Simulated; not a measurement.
# Pd12Y4, r2SCAN: a self-consistent calculation at fixed positions

Program: an electronic-structure code (development build), plane waves with its own PAW datasets. The cell is a slab in vacuum. It was generated, and needn't be a real material.

## Input

Lengths are in Å, energies in eV and positions fractional. Keys for the starting density, mixing and convergence are left out.

```yaml
crystal:
  lattice:
    - [4.187069, 0.0, 0.0]
    - [-0.076096, -4.091265, 0.0]
    - [0.0, 0.0, 31.38335104]
  atoms:
    - { symbol: Pd, position: [0.994762, 0.49488, 0.33810883] }
    - { symbol: Pd, position: [0.994441, 0.455963, 0.4691865] }
    - { symbol: Pd, position: [0.985476, 0.430167, 0.59326368] }
    - { symbol: Pd, position: [0.946348, 0.411176, 0.72868822] }
    - { symbol: Pd, position: [0.507139, 0.476569, 0.27084425] }
    - { symbol: Pd, position: [0.50218, 0.46217, 0.40364496] }
    - { symbol: Pd, position: [0.47753, 0.42838, 0.53152204] }
    - { symbol: Pd, position: [0.474286, 0.439653, 0.66019521] }
    - { symbol: Pd, position: [0.492492, 0.002157, 0.33466455] }
    - { symbol: Pd, position: [0.472006, 0.962857, 0.46752663] }
    - { symbol: Pd, position: [0.483419, 0.934576, 0.59754285] }
    - { symbol: Pd, position: [0.431815, 0.913578, 0.72915576] }
    - { symbol: "Y", position: [0.988835, 0.995738, 0.27187229] }
    - { symbol: "Y", position: [0.981991, 0.97537, 0.40020699] }
    - { symbol: "Y", position: [0.988066, 0.964267, 0.53352669] }
    - { symbol: "Y", position: [0.956765, 0.920158, 0.6602629] }
kpoints:
  mp_grid: { grid: [4, 5, 1], shift: [0.5, 0.0, 0.0] }
magnetization:
  spin_polarized: false
scf:
  occupations: { method: gaussian, width: 0.0397 }
  lower_state_search: "off"
hamiltonian:
  pseudopotentials: { kind: paw }
  xc: r2scan
efield:
  axis: 3
  dipole_correction: true
basis:
  ecutwfc: 500
```

## Result

- Free energy: -99277.8526 eV per cell, -6204.8658 eV per atom (its zero depends on the PAW datasets)
- Energy extrapolated to zero smearing: -99277.8498 eV per cell
- Valence electrons: 260
- k-points at the start of the run: 10
- Spin: not polarised

Electrons near each atom are the smooth valence density's integral over a sphere (radii in Å: Pd 1.40, Y 1.40). The spheres may overlap, only waves up to 11 Å⁻¹ are summed, and the values aren't ionic charges.

| Atom | Electrons |
|---|---|
| Pd 1 | 17.36 |
| Pd 2 | 17.36 |
| Pd 3 | 17.41 |
| Pd 4 | 17.13 |
| Pd 5 | 17.29 |
| Pd 6 | 17.34 |
| Pd 7 | 17.39 |
| Pd 8 | 17.32 |
| Pd 9 | 17.35 |
| Pd 10 | 17.35 |
| Pd 11 | 17.39 |
| Pd 12 | 17.12 |
| Y 13 | 8.85 |
| Y 14 | 8.97 |
| Y 15 | 9.04 |
| Y 16 | 8.94 |

Long-wave Fourier components of the smooth valence density, as its integral over the cell times exp(-iG·r), in electrons:

| h k l | d, Å | Re | Im |
|---|---|---|---|
| 0 0 1 | 31.383 | -159 | 2.98 |
| 0 0 2 | 15.692 | -9.01 | 0.17 |
| 0 0 3 | 10.461 | 49.9 | -1.83 |
| 0 0 4 | 7.846 | 12.6 | -4.85 |
| 0 0 5 | 6.277 | -30.9 | 8.35 |
| 0 0 6 | 5.231 | -12.7 | 5.11 |
| 0 0 7 | 4.483 | 22.5 | -24.6 |
| 1 0 0 | 4.186 | -28.1 | -3.29 |
| 1 0 1 | 4.150 | 19.9 | 7.27 |
| 1 0 -1 | 4.150 | 13.7 | -1.26 |
| 0 1 0 | 4.091 | -26.4 | -12.4 |
| 0 1 1 | 4.057 | 15.2 | 13.0 |
| 0 1 -1 | 4.057 | 17.4 | 4.96 |
| 1 0 2 | 4.045 | 0.26 | -1.61 |

This state isn't known to be the ground state.
